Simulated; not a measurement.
# TmInNi4, PBE: a self-consistent calculation at fixed positions

Program: an electronic-structure code (development build), plane waves with its own PAW datasets. The cell matches entry 7222521 of the Crystallography Open Database, at 0.970 times its volume per atom.

## Input

Lengths are in Å, energies in eV and positions fractional. Keys for the starting density, mixing and convergence are left out.

```yaml
crystal:
  lattice:
    - [0.0, 3.46186705, 3.46186705]
    - [3.46186705, 0.0, 3.46186705]
    - [3.46186705, 3.46186705, 0.0]
  atoms:
    - { symbol: Tm, position: [0.75, 0.75, 0.75], spin: 2.0 }
    - { symbol: In, position: [0.0, 0.0, 0.0] }
    - { symbol: Ni, position: [0.37437, 0.37437, 0.37437], spin: 2.0 }
    - { symbol: Ni, position: [0.87689, 0.37437, 0.37437], spin: 2.0 }
    - { symbol: Ni, position: [0.37437, 0.37437, 0.87689], spin: 2.0 }
    - { symbol: Ni, position: [0.37437, 0.87689, 0.37437], spin: 2.0 }
kpoints:
  mp_grid: { grid: [5, 5, 5], shift: [0.0, 0.0, 0.0] }
magnetization:
  spin_polarized: true
scf:
  occupations: { method: fermi_dirac }
hamiltonian:
  pseudopotentials: { kind: paw }
  xc: pbe
basis:
  ecutwfc: 420
```

## Result

- Free energy: -41870.3158 eV per cell, -6978.3860 eV per atom (its zero depends on the PAW datasets)
- Energy extrapolated to zero smearing: -41870.1509 eV per cell
- Valence electrons: 108
- k-points at the start of the run: 63 (the crystal's symmetry wasn't imposed)
- Spin: collinear
- Total spin moment of the cell: about 1.7 μB

Electrons near each atom are the smooth valence density's integral over a sphere (radii in Å: Tm 1.40, In 1.40, Ni 1.38). The spheres may overlap, only waves up to 11 Å⁻¹ are summed, and the values aren't ionic charges. The spin moments are the program's own, from other spheres that don't overlap.

| Atom | Electrons | Spin moment, μB |
|---|---|---|
| Tm 1 | 21.00 | 1.50 |
| In 2 | 11.57 | -0.01 |
| Ni 3 | 17.93 | 0.05 |
| Ni 4 | 17.93 | 0.05 |
| Ni 5 | 17.93 | 0.05 |
| Ni 6 | 17.93 | 0.05 |

Long-wave Fourier components of the smooth valence density, as its integral over the cell times exp(-iG·r), in electrons:

| h k l | d, Å | Re | Im |
|---|---|---|---|
| 0 0 1 | 3.997 | -12.0 | -3.70 |
| 0 1 0 | 3.997 | -12.0 | -3.70 |
| 1 0 0 | 3.997 | -12.0 | -3.70 |
| 1 1 1 | 3.997 | -12.0 | 3.70 |
| 0 1 1 | 3.462 | -8.97 | 0.00 |
| 1 0 1 | 3.462 | -8.97 | 0.00 |
| 1 1 0 | 3.462 | -8.97 | 0.00 |
| 0 1 -1 | 2.448 | 19.9 | 0.00 |
| 1 0 -1 | 2.448 | 19.9 | 0.00 |
| 1 1 2 | 2.448 | 19.9 | 0.00 |
| 1 -1 0 | 2.448 | 19.9 | 0.00 |
| 1 2 1 | 2.448 | 19.9 | 0.00 |
| 2 1 1 | 2.448 | 19.9 | 0.00 |
| 0 1 2 | 2.088 | 20.4 | -27.3 |

This state isn't known to be the ground state. An open f shell has many self-consistent states, and a run often ends in a higher one.
